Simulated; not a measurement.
# TeGe, r2SCAN: a self-consistent calculation at fixed positions

Program: an electronic-structure code (development build), plane waves with its own PAW datasets. The cell is a known structure type with other elements put in, at an estimated volume. It was generated, and needn't be a real material.

## Input

Lengths are in Å, energies in eV and positions fractional. Keys for the starting density, mixing and convergence are left out.

```yaml
crystal:
  lattice:
    - [0.0, 3.020554, 3.020554]
    - [3.020554, 0.0, 3.020554]
    - [3.020554, 3.020554, 0.0]
  atoms:
    - { symbol: Te, position: [0.5, 0.5, 0.5] }
    - { symbol: Ge, position: [0.0, 0.0, 0.0] }
kpoints:
  mp_grid: { grid: [5, 5, 5], shift: [0.0, 0.0, 0.0] }
magnetization:
  spin_polarized: false
scf:
  occupations: { method: fermi_dirac, width: 0.0704 }
  lower_state_search: "off"
hamiltonian:
  pseudopotentials: { kind: paw }
  xc: r2scan
basis:
  ecutwfc: 500
```

## Result

- Free energy: -11297.7000 eV per cell, -5648.8500 eV per atom (its zero depends on the PAW datasets)
- Energy extrapolated to zero smearing: -11297.6994 eV per cell
- Valence electrons: 30
- k-points at the start of the run: 10
- Spin: not polarised

Electrons near each atom are the smooth valence density's integral over a sphere (radii in Å: Te 1.40, Ge 1.40). The spheres may overlap, only waves up to 11 Å⁻¹ are summed, and the values aren't ionic charges.

| Atom | Electrons |
|---|---|
| Te 1 | 14.07 |
| Ge 2 | 12.53 |

Long-wave Fourier components of the smooth valence density, as its integral over the cell times exp(-iG·r), in electrons:

| h k l | d, Å | Re | Im |
|---|---|---|---|
| 0 0 1 | 3.488 | -0.22 | 0.00 |
| 0 1 0 | 3.488 | -0.22 | 0.00 |
| 1 0 0 | 3.488 | -0.22 | 0.00 |
| 1 1 1 | 3.488 | -0.22 | 0.00 |
| 0 1 1 | 3.021 | 19.0 | 0.00 |
| 1 0 1 | 3.021 | 19.0 | 0.00 |
| 1 1 0 | 3.021 | 19.0 | 0.00 |
| 0 1 -1 | 2.136 | 14.2 | 0.00 |
| 1 0 -1 | 2.136 | 14.2 | 0.00 |
| 1 1 2 | 2.136 | 14.2 | 0.00 |
| 1 2 1 | 2.136 | 14.2 | 0.00 |
| 1 -1 0 | 2.136 | 14.2 | 0.00 |
| 2 1 1 | 2.136 | 14.2 | 0.00 |
| 0 1 2 | 1.821 | 1.55 | 0.00 |

This state isn't known to be the ground state.
